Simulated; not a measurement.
# Lu2I2S2, r2SCAN with spin-orbit coupling: a self-consistent calculation at fixed positions

Program: an electronic-structure code (development build), plane waves with its own PAW datasets. The cell is a known structure type with other elements put in, at an estimated volume. It was generated, and needn't be a real material.

## Input

Lengths are in Å, energies in eV and positions fractional. Keys for the starting density, mixing and convergence are left out.

```yaml
crystal:
  lattice:
    - [4.126205, 0.0, 0.0]
    - [0.0, 4.126205, 0.0]
    - [0.0, 0.0, 9.826539]
  atoms:
    - { symbol: Lu, position: [0.75, 0.75, 0.38386] }
    - { symbol: Lu, position: [0.25, 0.25, 0.61614] }
    - { symbol: I, position: [0.25, 0.25, 0.17918] }
    - { symbol: I, position: [0.75, 0.75, 0.82082] }
    - { symbol: S, position: [0.75, 0.25, 0.5] }
    - { symbol: S, position: [0.25, 0.75, 0.5] }
kpoints:
  mp_grid: { grid: [4, 4, 2], shift: [0.0, 0.0, 0.5] }
magnetization:
  noncollinear: true
  spin_orbit: true
scf:
  occupations: { method: fermi_dirac }
hamiltonian:
  pseudopotentials: { kind: paw_fr }
  xc: r2scan
total_charge: -1
basis:
  ecutwfc: 500
```

## Result

- Free energy: -46277.2015 eV per cell, -7712.8669 eV per atom (its zero depends on the PAW datasets)
- Energy extrapolated to zero smearing: -46277.1459 eV per cell
- Valence electrons: 97
- k-points at the start of the run: 6
- Spin: spinor wavefunctions, with every site's spin moment under 0.01 μB

Electrons near each atom are the smooth valence density's integral over a sphere (radii in Å: Lu 1.40, I 1.40, S 1.32). The spheres may overlap, only waves up to 11 Å⁻¹ are summed, and the values aren't ionic charges.

| Atom | Electrons |
|---|---|
| Lu 1 | 23.51 |
| Lu 2 | 23.51 |
| I 3 | 15.17 |
| I 4 | 15.17 |
| S 5 | 6.08 |
| S 6 | 6.08 |

Long-wave Fourier components of the smooth valence density, as its integral over the cell times exp(-iG·r), in electrons:

| h k l | d, Å | Re | Im |
|---|---|---|---|
| 0 0 1 | 9.826 | -32.9 | 0.00 |
| 0 0 2 | 4.913 | -3.33 | 0.00 |
| 0 1 1 | 3.804 | 3.90 | 0.00 |
| 0 1 -1 | 3.804 | -3.90 | 0.00 |
| 1 0 1 | 3.804 | 3.90 | 0.00 |
| 1 0 -1 | 3.804 | -3.90 | 0.00 |
| 0 0 3 | 3.276 | -6.56 | 0.00 |
| 0 1 2 | 3.160 | -51.7 | 0.00 |
| 0 1 -2 | 3.160 | 51.7 | 0.00 |
| 1 0 2 | 3.160 | -51.7 | 0.00 |
| 1 0 -2 | 3.160 | 51.7 | 0.00 |
| 1 1 0 | 2.918 | -48.4 | 0.00 |
| 1 -1 0 | 2.918 | 48.4 | 0.00 |
| 1 1 1 | 2.797 | 11.6 | 0.00 |

This state isn't known to be the ground state.
